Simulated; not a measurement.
# Sb11Au3, a composed functional: a self-consistent calculation at fixed positions

Program: an electronic-structure code (development build), plane waves with its own PAW datasets. The cell is a known structure type with other elements put in, then strained and with its atoms displaced. It was generated, and needn't be a real material.

## Input

Lengths are in Å, energies in eV and positions fractional. Keys for the starting density, mixing and convergence are left out.

```yaml
crystal:
  lattice:
    - [7.309611, 4.239652, 0.041421]
    - [7.287854, -4.202219, -0.040621]
    - [3.581239, -0.053712, -6.499915]
  atoms:
    - { symbol: Sb, position: [0.744501, 0.189714, 0.547952] }
    - { symbol: Sb, position: [0.223931, 0.7395, 0.545109] }
    - { symbol: Sb, position: [0.407918, 0.935989, 0.267747] }
    - { symbol: Sb, position: [0.951713, 0.393839, 0.246242] }
    - { symbol: Au, position: [0.700745, 0.732118, 0.016941] }
    - { symbol: Sb, position: [0.177278, 0.203369, 0.052084] }
    - { symbol: Sb, position: [0.639891, 0.201285, 0.27499] }
    - { symbol: Sb, position: [0.186388, 0.650878, 0.270588] }
    - { symbol: Au, position: [0.407844, 0.417527, 0.797617] }
    - { symbol: Au, position: [0.011036, 8.5e-05, 0.995785] }
    - { symbol: Sb, position: [0.38401, 0.09996, 0.510018] }
    - { symbol: Sb, position: [0.088304, 0.377244, 0.510141] }
    - { symbol: Sb, position: [0.509502, 0.507714, 0.051153] }
    - { symbol: Sb, position: [0.922509, 0.919445, 0.729188] }
kpoints:
  mp_grid: { grid: [3, 3, 3], shift: [0.0, 0.5, 0.0] }
magnetization:
  spin_polarized: false
scf:
  occupations: { method: fermi_dirac }
  lower_state_search: "off"
hamiltonian:
  pseudopotentials: { kind: paw }
  xc:
    exchange: { pbe: { weight: 1.0, kappa: 0.718, mu: 0.1539 } }
    correlation: pbesol
basis:
  ecutwfc: 420
```

## Result

- Free energy: -109940.1695 eV per cell, -7852.8693 eV per atom (its zero depends on the PAW datasets)
- Energy extrapolated to zero smearing: -109940.1596 eV per cell
- Valence electrons: 222
- k-points at the start of the run: 14
- Spin: not polarised

Electrons near each atom are the smooth valence density's integral over a sphere (radii in Å: Sb 1.40, Au 1.40). The spheres may overlap, only waves up to 11 Å⁻¹ are summed, and the values aren't ionic charges.

| Atom | Electrons |
|---|---|
| Sb 1 | 13.72 |
| Sb 2 | 13.58 |
| Sb 3 | 13.47 |
| Sb 4 | 13.64 |
| Au 5 | 17.82 |
| Sb 6 | 13.60 |
| Sb 7 | 13.70 |
| Sb 8 | 13.48 |
| Au 9 | 17.81 |
| Au 10 | 17.75 |
| Sb 11 | 13.58 |
| Sb 12 | 13.52 |
| Sb 13 | 13.45 |
| Sb 14 | 13.75 |

Long-wave Fourier components of the smooth valence density, as its integral over the cell times exp(-iG·r), in electrons:

| h k l | d, Å | Re | Im |
|---|---|---|---|
| 1 0 0 | 7.089 | 3.18 | -20.2 |
| 0 1 0 | 7.000 | 5.81 | -18.2 |
| 0 0 1 | 6.499 | 6.16 | -23.1 |
| 1 1 0 | 6.392 | 17.8 | 12.1 |
| 1 1 1 | 6.335 | -24.0 | 1.07 |
| 0 1 1 | 5.611 | -9.17 | 21.0 |
| 1 0 1 | 5.533 | -4.62 | 19.6 |
| 1 0 -1 | 4.284 | 1.52 | 12.5 |
| 1 -1 0 | 4.220 | 8.07 | 7.12 |
| 0 1 -1 | 4.210 | -1.39 | 12.3 |
| 2 1 1 | 4.157 | 8.46 | -14.4 |
| 1 2 1 | 4.153 | 0.80 | -15.9 |
| 2 1 0 | 3.826 | -1.00 | -1.53 |
| 1 2 0 | 3.783 | 1.03 | 3.85 |

This state isn't known to be the ground state.
